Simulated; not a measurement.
# Ag2S6Ta2, a composed functional: a self-consistent calculation at fixed positions

Program: an electronic-structure code (development build), plane waves with its own PAW datasets. The cell is strained, with displaced atoms. It was generated, and needn't be a real material.

## Input

Lengths are in Å, energies in eV and positions fractional. Keys for the starting density, mixing and convergence are left out.

```yaml
crystal:
  lattice:
    - [3.434069, 0.003383, 0.032698]
    - [1.709989, -7.123673, 0.175025]
    - [-0.075061, 0.174886, -7.920633]
  atoms:
    - { symbol: Ag, position: [0.00569, 0.009933, 0.753756] }
    - { symbol: Ag, position: [0.016879, 0.000503, 0.25989] }
    - { symbol: S, position: [0.91056, 0.215431, 0.002275] }
    - { symbol: S, position: [0.082464, 0.808601, 0.520629] }
    - { symbol: S, position: [0.652905, 0.647341, 0.824164] }
    - { symbol: S, position: [0.375814, 0.350105, 0.342568] }
    - { symbol: Ta, position: [0.235276, 0.503272, 0.010931] }
    - { symbol: Ta, position: [0.782799, 0.509337, 0.502787] }
    - { symbol: S, position: [0.689011, 0.66373, 0.180904] }
    - { symbol: S, position: [0.301037, 0.3433, 0.682191] }
kpoints:
  mp_grid: { grid: [5, 3, 3], shift: [0.0, 0.5, 0.5] }
magnetization:
  spin_polarized: false
scf:
  occupations: { method: fermi_dirac }
  lower_state_search: "off"
hamiltonian:
  pseudopotentials: { kind: paw }
  xc: { exchange: rpbe, correlation: lda }
total_charge: 2
basis:
  ecutwfc: 420
```

## Result

- Free energy: -40921.5049 eV per cell, -4092.1505 eV per atom (its zero depends on the PAW datasets)
- Energy extrapolated to zero smearing: -40921.4113 eV per cell
- Valence electrons: 98
- k-points at the start of the run: 23
- Spin: not polarised

Electrons near each atom are the smooth valence density's integral over a sphere (radii in Å: Ag 1.40, S 1.32, Ta 1.40). The spheres may overlap, only waves up to 11 Å⁻¹ are summed, and the values aren't ionic charges.

| Atom | Electrons |
|---|---|
| Ag 1 | 17.99 |
| Ag 2 | 17.80 |
| S 3 | 5.28 |
| S 4 | 5.31 |
| S 5 | 5.33 |
| S 6 | 5.44 |
| Ta 7 | 10.98 |
| Ta 8 | 11.04 |
| S 9 | 5.41 |
| S 10 | 5.31 |

Long-wave Fourier components of the smooth valence density, as its integral over the cell times exp(-iG·r), in electrons:

| h k l | d, Å | Re | Im |
|---|---|---|---|
| 0 0 1 | 7.914 | -1.15 | 0.38 |
| 0 1 0 | 7.120 | 3.92 | -0.41 |
| 0 1 -1 | 5.414 | -2.02 | -2.59 |
| 0 1 1 | 5.180 | 0.04 | -1.89 |
| 0 0 2 | 3.957 | -13.9 | 0.79 |
| 0 2 0 | 3.560 | 33.0 | -2.11 |
| 0 1 -2 | 3.526 | -38.0 | -1.96 |
| 0 1 2 | 3.395 | -34.9 | 3.31 |
| 1 0 0 | 3.340 | 28.4 | -1.58 |
| 1 1 0 | 3.336 | 23.8 | -2.76 |
| 0 2 -1 | 3.302 | -2.36 | -7.54 |
| 0 2 1 | 3.194 | 0.33 | -8.10 |
| 1 1 -1 | 3.106 | -0.40 | 5.10 |
| 1 0 -1 | 3.086 | -0.78 | -6.68 |

This state isn't known to be the ground state.
